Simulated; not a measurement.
# Ni3S8, PBE: a self-consistent calculation at fixed positions

Program: an electronic-structure code (development build), plane waves with its own PAW datasets. The cell is a known structure type with other elements put in, then strained and with its atoms displaced. It was generated, and needn't be a real material.

## Input

Lengths are in Å, energies in eV and positions fractional. Keys for the starting density, mixing and convergence are left out.

```yaml
crystal:
  lattice:
    - [5.515042, -0.040525, -0.095035]
    - [-0.110782, 5.715146, -0.062265]
    - [-0.164757, -0.136702, 5.726725]
  atoms:
    - { symbol: Ni, position: [0.004271, 0.498145, 0.546462] }
    - { symbol: Ni, position: [0.495763, 0.01234, 0.449625] }
    - { symbol: Ni, position: [0.492194, 0.538411, 0.991963] }
    - { symbol: S, position: [0.363101, 0.400788, 0.397273] }
    - { symbol: S, position: [0.616175, 0.620391, 0.591829] }
    - { symbol: S, position: [0.875962, 0.138943, 0.64829] }
    - { symbol: S, position: [0.621454, 0.890298, 0.140405] }
    - { symbol: S, position: [0.117807, 0.622653, 0.876754] }
    - { symbol: S, position: [0.112348, 0.87461, 0.37965] }
    - { symbol: S, position: [0.399098, 0.122854, 0.880824] }
    - { symbol: S, position: [0.872848, 0.3532, 0.110718] }
kpoints:
  mp_grid: { grid: [3, 3, 3], shift: [0.5, 0.5, 0.5] }
magnetization:
  spin_polarized: false
scf:
  occupations: { method: fermi_dirac }
  lower_state_search: "off"
hamiltonian:
  pseudopotentials: { kind: paw }
  xc: pbe
basis:
  ecutwfc: 420
```

## Result

- Free energy: -24735.2191 eV per cell, -2248.6563 eV per atom (its zero depends on the PAW datasets)
- Energy extrapolated to zero smearing: -24735.0939 eV per cell
- Valence electrons: 102
- k-points at the start of the run: 14
- Spin: not polarised

Electrons near each atom are the smooth valence density's integral over a sphere (radii in Å: Ni 1.38, S 1.32). The spheres may overlap, only waves up to 11 Å⁻¹ are summed, and the values aren't ionic charges.

| Atom | Electrons |
|---|---|
| Ni 1 | 18.12 |
| Ni 2 | 18.00 |
| Ni 3 | 17.76 |
| S 4 | 5.42 |
| S 5 | 5.41 |
| S 6 | 5.14 |
| S 7 | 5.42 |
| S 8 | 5.37 |
| S 9 | 5.15 |
| S 10 | 5.11 |
| S 11 | 5.06 |

Long-wave Fourier components of the smooth valence density, as its integral over the cell times exp(-iG·r), in electrons:

| h k l | d, Å | Re | Im |
|---|---|---|---|
| 0 0 1 | 5.721 | -15.4 | 0.57 |
| 0 1 0 | 5.711 | -16.0 | 1.91 |
| 1 0 0 | 5.508 | -16.3 | -1.22 |
| 0 1 -1 | 4.115 | -14.0 | 13.7 |
| 1 0 -1 | 4.064 | -14.8 | -8.11 |
| 1 -1 0 | 4.021 | -16.8 | 4.65 |
| 0 1 1 | 3.972 | -12.2 | -6.69 |
| 1 1 0 | 3.910 | -14.2 | -1.14 |
| 1 0 1 | 3.878 | -14.2 | 9.27 |
| 1 1 -1 | 3.318 | 32.8 | -4.40 |
| 1 -1 -1 | 3.304 | 31.2 | 4.33 |
| 1 -1 1 | 3.276 | 30.5 | 4.91 |
| 1 1 1 | 3.145 | 32.6 | -1.94 |
| 0 0 2 | 2.861 | 36.1 | 2.16 |

This state isn't known to be the ground state.
